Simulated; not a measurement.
# KNiH3, a composed functional: a self-consistent calculation at fixed positions

Program: an electronic-structure code (development build), plane waves with its own PAW datasets. The cell is a known structure type with other elements put in, at an estimated volume. It was generated, and needn't be a real material.

## Input

Lengths are in Å, energies in eV and positions fractional. Keys for the starting density, mixing and convergence are left out.

```yaml
crystal:
  lattice:
    - [2.758845, 1.592822, 2.987962]
    - [-2.758845, 1.592822, 2.987962]
    - [0.0, -3.185645, 2.987962]
  atoms:
    - { symbol: K, position: [0.5, 0.5, 0.5] }
    - { symbol: Ni, position: [0.0642, 0.0641, 0.0642] }
    - { symbol: H, position: [0.93183, 0.93179, 0.33146] }
    - { symbol: H, position: [0.33146, 0.93183, 0.93179] }
    - { symbol: H, position: [0.93179, 0.33146, 0.93183] }
kpoints:
  mp_grid: { grid: [3, 3, 3], shift: [0, 0, 0] }
magnetization:
  spin_polarized: false
scf:
  occupations: { method: fermi_dirac }
hamiltonian:
  pseudopotentials: { kind: paw }
  xc:
    exchange: hjs_pbesol
    correlation: pbesol
    exx: { coeff: 0.214, omega: 0.275 }
basis:
  ecutwfc: 420
```

## Result

The hybrid ran on the mesh above. Its free energy and density were then corrected to a 4×4×4 mesh, by adding the change that a PBEsol run showed between the two meshes.

- Free energy: -7377.3172 eV per cell, -1475.4634 eV per atom (its zero depends on the PAW datasets)
- Valence electrons: 30
- k-points at the start of the run: 14
- Spin: not polarised

Electrons near each atom are the smooth valence density's integral over a sphere (radii in Å: K 1.40, Ni 1.38, H 0.66). The spheres may overlap, only waves up to 11 Å⁻¹ are summed, and the values aren't ionic charges.

| Atom | Electrons |
|---|---|
| K 1 | 7.82 |
| Ni 2 | 18.54 |
| H 3 | 0.85 |
| H 4 | 0.85 |
| H 5 | 0.85 |

Long-wave Fourier components of the smooth valence density, as its integral over the cell times exp(-iG·r), in electrons:

| h k l | d, Å | Re | Im |
|---|---|---|---|
| 0 0 1 | 4.217 | 8.96 | -6.08 |
| 0 1 0 | 4.217 | 8.96 | -6.07 |
| 1 0 0 | 4.217 | 8.96 | -6.08 |
| 1 1 0 | 3.269 | 15.5 | -11.1 |
| 0 1 1 | 3.269 | 15.5 | -11.1 |
| 1 0 1 | 3.269 | 15.5 | -11.1 |
| 1 1 1 | 2.988 | 0.40 | -14.6 |
| 0 1 -1 | 2.759 | 17.3 | 0.01 |
| 1 0 -1 | 2.759 | 17.3 | 0.00 |
| 1 -1 0 | 2.759 | 17.3 | -0.01 |
| 1 1 -1 | 2.309 | 5.95 | -5.46 |
| 1 -1 1 | 2.309 | 5.95 | -5.47 |
| 1 -1 -1 | 2.309 | 5.95 | 5.46 |
| 0 0 2 | 2.108 | 11.2 | -6.79 |

This state isn't known to be the ground state.
